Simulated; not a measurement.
# Ce4H, a composed functional: a self-consistent calculation at fixed positions

Program: an electronic-structure code (development build), plane waves with its own PAW datasets. The system is an isolated atom, molecule or cluster in a periodic box.

## Input

Lengths are in Å, energies in eV and positions fractional. Keys for the starting density, mixing and convergence are left out.

```yaml
crystal:
  lattice:
    - [12.20066, 0.0, 0.0]
    - [0.0, 12.332687, 0.0]
    - [0.0, 0.0, 12.044361]
  atoms:
    - { symbol: Ce, position: [0.518092482, 0.479979485, 0.64899707] }
    - { symbol: Ce, position: [0.653493651, 0.548475599, 0.35100293] }
    - { symbol: Ce, position: [0.393256738, 0.342796827, 0.351291445] }
    - { symbol: H, position: [0.474564733, 0.501250637, 0.442993559] }
    - { symbol: Ce, position: [0.346506349, 0.657203173, 0.427715466] }
kpoints:
  mp_grid: { grid: [1, 1, 1], shift: [0.0, 0.0, 0.0] }
magnetization:
  spin_polarized: false
scf:
  occupations: { method: fermi_dirac, width: 0.0673 }
  lower_state_search: standard
hamiltonian:
  pseudopotentials: { kind: paw }
  xc: { exchange: r2scan, correlation: pbe }
total_charge: 1
basis:
  ecutwfc: 500
```

## Result

- Free energy: -26355.8515 eV per cell, -5271.1703 eV per atom (its zero depends on the PAW datasets)
- Energy extrapolated to zero smearing: -26355.4194 eV per cell
- Valence electrons: 48
- k-points at the start of the run: 1
- Spin: not polarised

Electrons near each atom are the smooth valence density's integral over a sphere (radii in Å: Ce 1.40, H 0.66). The spheres may overlap, only waves up to 11 Å⁻¹ are summed, and the values aren't ionic charges.

| Atom | Electrons |
|---|---|
| Ce 1 | 9.22 |
| Ce 2 | 9.22 |
| Ce 3 | 9.22 |
| H 4 | 0.62 |
| Ce 5 | 9.22 |

Long-wave Fourier components of the smooth valence density, as its integral over the cell times exp(-iG·r), in electrons:

| h k l | d, Å | Re | Im |
|---|---|---|---|
| 0 1 0 | 12.333 | -34.9 | 1.91 |
| 1 0 0 | 12.201 | -33.4 | -5.71 |
| 0 0 1 | 12.044 | -30.7 | -13.9 |
| 1 1 0 | 8.674 | 24.2 | 0.65 |
| 1 -1 0 | 8.674 | 25.4 | -1.59 |
| 0 1 1 | 8.617 | 22.1 | 3.83 |
| 0 1 -1 | 8.617 | 21.5 | -10.9 |
| 1 0 1 | 8.571 | 18.1 | 11.9 |
| 1 0 -1 | 8.571 | 23.9 | -0.56 |
| 1 1 1 | 7.038 | -16.5 | 0.56 |
| 1 1 -1 | 7.038 | -17.1 | -1.22 |
| 1 -1 1 | 7.038 | -15.0 | -6.73 |
| 1 -1 -1 | 7.038 | -12.6 | 3.20 |
| 0 2 0 | 6.166 | 10.8 | -2.92 |

This state isn't known to be the ground state.
